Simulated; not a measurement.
# Rh3Cr3Ru3, r2SCAN: a self-consistent calculation at fixed positions

Program: an electronic-structure code (development build), plane waves with its own PAW datasets. The cell is a known structure type with other elements put in, at an estimated volume. It was generated, and needn't be a real material.

## Input

Lengths are in Å, energies in eV and positions fractional. Keys for the starting density, mixing and convergence are left out.

```yaml
crystal:
  lattice:
    - [6.014163, 0.0, 0.0]
    - [-3.007081, 5.208421, 0.0]
    - [0.0, 0.0, 3.502609]
  atoms:
    - { symbol: Rh, position: [0.261, 0.0, 0.0] }
    - { symbol: Rh, position: [0.739, 0.739, 0.0] }
    - { symbol: Rh, position: [0.0, 0.261, 0.0] }
    - { symbol: Cr, position: [0.588, 0.0, 0.5] }
    - { symbol: Cr, position: [0.412, 0.412, 0.5] }
    - { symbol: Cr, position: [0.0, 0.588, 0.5] }
    - { symbol: Ru, position: [0.0, 0.0, 0.5] }
    - { symbol: Ru, position: [0.3333, 0.6667, 0.0] }
    - { symbol: Ru, position: [0.6667, 0.3333, 0.0] }
kpoints:
  mp_grid: { grid: [4, 4, 5], shift: [0.0, 0.0, 0.5] }
magnetization:
  spin_polarized: false
scf:
  occupations: { method: fermi_dirac }
  lower_state_search: "off"
hamiltonian:
  pseudopotentials: { kind: paw }
  xc: r2scan
basis:
  ecutwfc: 500
```

## Result

- Free energy: -47057.0513 eV per cell, -5228.5613 eV per atom (its zero depends on the PAW datasets)
- Energy extrapolated to zero smearing: -47056.8857 eV per cell
- Valence electrons: 141
- k-points at the start of the run: 21
- Spin: not polarised

Electrons near each atom are the smooth valence density's integral over a sphere (radii in Å: Rh 1.40, Cr 1.40, Ru 1.40). The spheres may overlap, only waves up to 11 Å⁻¹ are summed, and the values aren't ionic charges.

| Atom | Electrons |
|---|---|
| Rh 1 | 17.29 |
| Rh 2 | 17.29 |
| Rh 3 | 17.29 |
| Cr 4 | 13.84 |
| Cr 5 | 13.84 |
| Cr 6 | 13.84 |
| Ru 7 | 16.30 |
| Ru 8 | 16.19 |
| Ru 9 | 16.19 |

Long-wave Fourier components of the smooth valence density, as its integral over the cell times exp(-iG·r), in electrons:

| h k l | d, Å | Re | Im |
|---|---|---|---|
| 0 1 0 | 5.208 | 3.94 | 0.00 |
| 1 0 0 | 5.208 | 3.94 | 0.00 |
| 1 -1 0 | 5.208 | 3.92 | 0.00 |
| 0 0 1 | 3.503 | 15.9 | 0.00 |
| 1 1 0 | 3.007 | 5.16 | -4.60 |
| 1 -2 0 | 3.007 | 5.16 | -4.60 |
| 2 -1 0 | 3.007 | 5.16 | 4.60 |
| 0 1 1 | 2.906 | -3.37 | 0.00 |
| 0 1 -1 | 2.906 | -3.37 | 0.00 |
| 1 0 1 | 2.906 | -3.37 | 0.00 |
| 1 0 -1 | 2.906 | -3.37 | 0.00 |
| 1 -1 1 | 2.906 | -3.38 | 0.00 |
| 1 -1 -1 | 2.906 | -3.38 | 0.00 |
| 0 2 0 | 2.604 | 6.79 | 0.00 |

This state isn't known to be the ground state.
